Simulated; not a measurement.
# Zn4Pd4Eu4, a composed functional +U: a self-consistent calculation at fixed positions

Program: an electronic-structure code (development build), plane waves with its own PAW datasets. The cell is a known structure type with other elements put in, at an estimated volume. It was generated, and needn't be a real material.

## Input

Lengths are in Å, energies in eV and positions fractional. Keys for the starting density, mixing and convergence are left out.

```yaml
crystal:
  lattice:
    - [7.079708, 0.0, 0.0]
    - [0.0, 4.174361, 0.0]
    - [0.0, 0.0, 8.197807]
  atoms:
    - { symbol: Zn, position: [0.14035, 0.25, 0.06277] }
    - { symbol: Zn, position: [0.35965, 0.75, 0.56277] }
    - { symbol: Zn, position: [0.64035, 0.25, 0.43723] }
    - { symbol: Zn, position: [0.85965, 0.75, 0.93723] }
    - { symbol: Pd, position: [0.2651, 0.25, 0.37271] }
    - { symbol: Pd, position: [0.2349, 0.75, 0.87271] }
    - { symbol: Pd, position: [0.7651, 0.25, 0.12729] }
    - { symbol: Pd, position: [0.7349, 0.75, 0.62729] }
    - { symbol: Eu, position: [0.033, 0.25, 0.68027] }
    - { symbol: Eu, position: [0.467, 0.75, 0.18027] }
    - { symbol: Eu, position: [0.533, 0.25, 0.81973] }
    - { symbol: Eu, position: [0.967, 0.75, 0.31973] }
kpoints:
  mp_grid: { grid: [3, 4, 3], shift: [0.5, 0.5, 0.5] }
magnetization:
  spin_polarized: false
scf:
  occupations: { method: fermi_dirac, width: 0.043 }
hamiltonian:
  pseudopotentials: { kind: paw }
  xc:
    exchange: { pbe: { weight: 1.0, kappa: 0.521, mu: 0.2261 } }
    correlation: pbe
  hubbard:
    projectors: all-electron-ortho-atomic
    sites:
      - { species: Eu, l: f, u_eff: 2.34 }
      - { species: Pd, l: d, u_eff: 0.65 }
basis:
  ecutwfc: 420
```

## Result

- Free energy: -76170.9268 eV per cell, -6347.5772 eV per atom (its zero depends on the PAW datasets)
- Energy extrapolated to zero smearing: -76170.8714 eV per cell
- Valence electrons: 188
- k-points at the start of the run: 8
- Spin: not polarised

Electrons near each atom are the smooth valence density's integral over a sphere (radii in Å: Zn 1.40, Pd 1.40, Eu 1.40). The spheres may overlap, only waves up to 11 Å⁻¹ are summed, and the values aren't ionic charges.

| Atom | Electrons |
|---|---|
| Zn 1 | 11.30 |
| Zn 2 | 11.30 |
| Zn 3 | 11.30 |
| Zn 4 | 11.30 |
| Pd 5 | 17.42 |
| Pd 6 | 17.42 |
| Pd 7 | 17.42 |
| Pd 8 | 17.42 |
| Eu 9 | 14.77 |
| Eu 10 | 14.77 |
| Eu 11 | 14.77 |
| Eu 12 | 14.77 |

Eigenvalues of the Hubbard occupation matrices (for one spin):

- Pd 5 4d: 0.93 0.94 0.94 0.94 0.95
- Pd 6 4d: 0.93 0.94 0.94 0.94 0.95
- Pd 7 4d: 0.93 0.94 0.94 0.94 0.95
- Pd 8 4d: 0.93 0.94 0.94 0.94 0.95
- Eu 9 4f: 0.01 0.02 0.03 0.18 0.99 0.99 0.99
- Eu 10 4f: 0.01 0.02 0.03 0.18 0.99 0.99 0.99
- Eu 11 4f: 0.01 0.02 0.03 0.18 0.99 0.99 0.99
- Eu 12 4f: 0.01 0.02 0.03 0.18 0.99 0.99 0.99

Long-wave Fourier components of the smooth valence density, as its integral over the cell times exp(-iG·r), in electrons:

| h k l | d, Å | Re | Im |
|---|---|---|---|
| 1 0 1 | 5.358 | 6.14 | 0.00 |
| 1 0 -1 | 5.358 | 6.14 | 0.00 |
| 0 0 2 | 4.099 | -5.11 | 0.00 |
| 0 1 1 | 3.720 | -12.1 | 0.00 |
| 0 1 -1 | 3.720 | 12.1 | 0.00 |
| 1 0 2 | 3.547 | 25.2 | 0.00 |
| 1 0 -2 | 3.547 | -25.2 | 0.00 |
| 2 0 0 | 3.540 | -18.6 | 0.00 |
| 1 1 1 | 3.293 | 13.0 | 0.00 |
| 1 1 -1 | 3.293 | 13.0 | 0.00 |
| 1 -1 1 | 3.293 | -13.0 | 0.00 |
| 1 -1 -1 | 3.293 | -13.0 | 0.00 |
| 2 0 1 | 3.250 | 8.32 | 0.00 |
| 2 0 -1 | 3.250 | -8.32 | 0.00 |

This state isn't known to be the ground state.
